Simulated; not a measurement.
# Cu4Mg2, r2SCAN: a self-consistent calculation at fixed positions

Program: an electronic-structure code (development build), plane waves with its own PAW datasets. The cell is a known structure type with other elements put in, then strained and with its atoms displaced. It was generated, and needn't be a real material.

## Input

Lengths are in Å, energies in eV and positions fractional. Keys for the starting density, mixing and convergence are left out.

```yaml
crystal:
  lattice:
    - [5.246225, 0.001941, -0.027995]
    - [0.001941, 5.248448, -0.010222]
    - [-0.018721, -0.006835, 3.589304]
  atoms:
    - { symbol: Cu, position: [0.29209, 0.279372, 0.994551] }
    - { symbol: Cu, position: [0.200487, 0.813053, 0.476426] }
    - { symbol: Cu, position: [0.665251, 0.698538, 0.994492] }
    - { symbol: Cu, position: [0.781312, 0.200719, 0.510786] }
    - { symbol: Mg, position: [0.000972, 0.020567, 0.052234] }
    - { symbol: Mg, position: [0.517719, 0.513577, 0.515515] }
kpoints:
  mp_grid: { grid: [4, 4, 5], shift: [0.0, 0.5, 0.5] }
magnetization:
  spin_polarized: true
  magnetic_field: 4.78
scf:
  occupations: { method: gaussian, width: 0.0191 }
hamiltonian:
  pseudopotentials: { kind: paw }
  xc: r2scan
basis:
  ecutwfc: 500
```

## Result

- Free energy: -30369.8714 eV per cell, -5061.6452 eV per atom (its zero depends on the PAW datasets)
- Energy extrapolated to zero smearing: -30369.8710 eV per cell
- Valence electrons: 96
- k-points at the start of the run: 40
- Spin: collinear, with every site's spin moment under 0.01 μB

Electrons near each atom are the smooth valence density's integral over a sphere (radii in Å: Cu 1.40, Mg 1.40). The spheres may overlap, only waves up to 11 Å⁻¹ are summed, and the values aren't ionic charges.

| Atom | Electrons |
|---|---|
| Cu 1 | 18.44 |
| Cu 2 | 18.44 |
| Cu 3 | 18.48 |
| Cu 4 | 18.51 |
| Mg 5 | 9.88 |
| Mg 6 | 9.82 |

Long-wave Fourier components of the smooth valence density, as its integral over the cell times exp(-iG·r), in electrons:

| h k l | d, Å | Re | Im |
|---|---|---|---|
| 0 1 0 | 5.248 | 3.22 | -1.51 |
| 1 0 0 | 5.246 | -4.56 | -0.39 |
| 1 1 0 | 3.712 | 22.1 | -7.28 |
| 1 -1 0 | 3.709 | 20.8 | 0.15 |
| 0 0 1 | 3.589 | -0.20 | -1.94 |
| 1 0 -1 | 2.977 | -1.69 | 0.94 |
| 0 1 -1 | 2.968 | -6.23 | 2.32 |
| 0 1 1 | 2.957 | -1.08 | -5.15 |
| 1 0 1 | 2.948 | -7.83 | -6.70 |
| 0 2 0 | 2.624 | -31.2 | -4.37 |
| 2 0 0 | 2.623 | -28.8 | -9.35 |
| 1 1 -1 | 2.593 | -47.8 | -0.99 |
| 1 -1 -1 | 2.585 | 49.8 | 4.62 |
| 1 -1 1 | 2.573 | 46.6 | 4.99 |

This state isn't known to be the ground state.
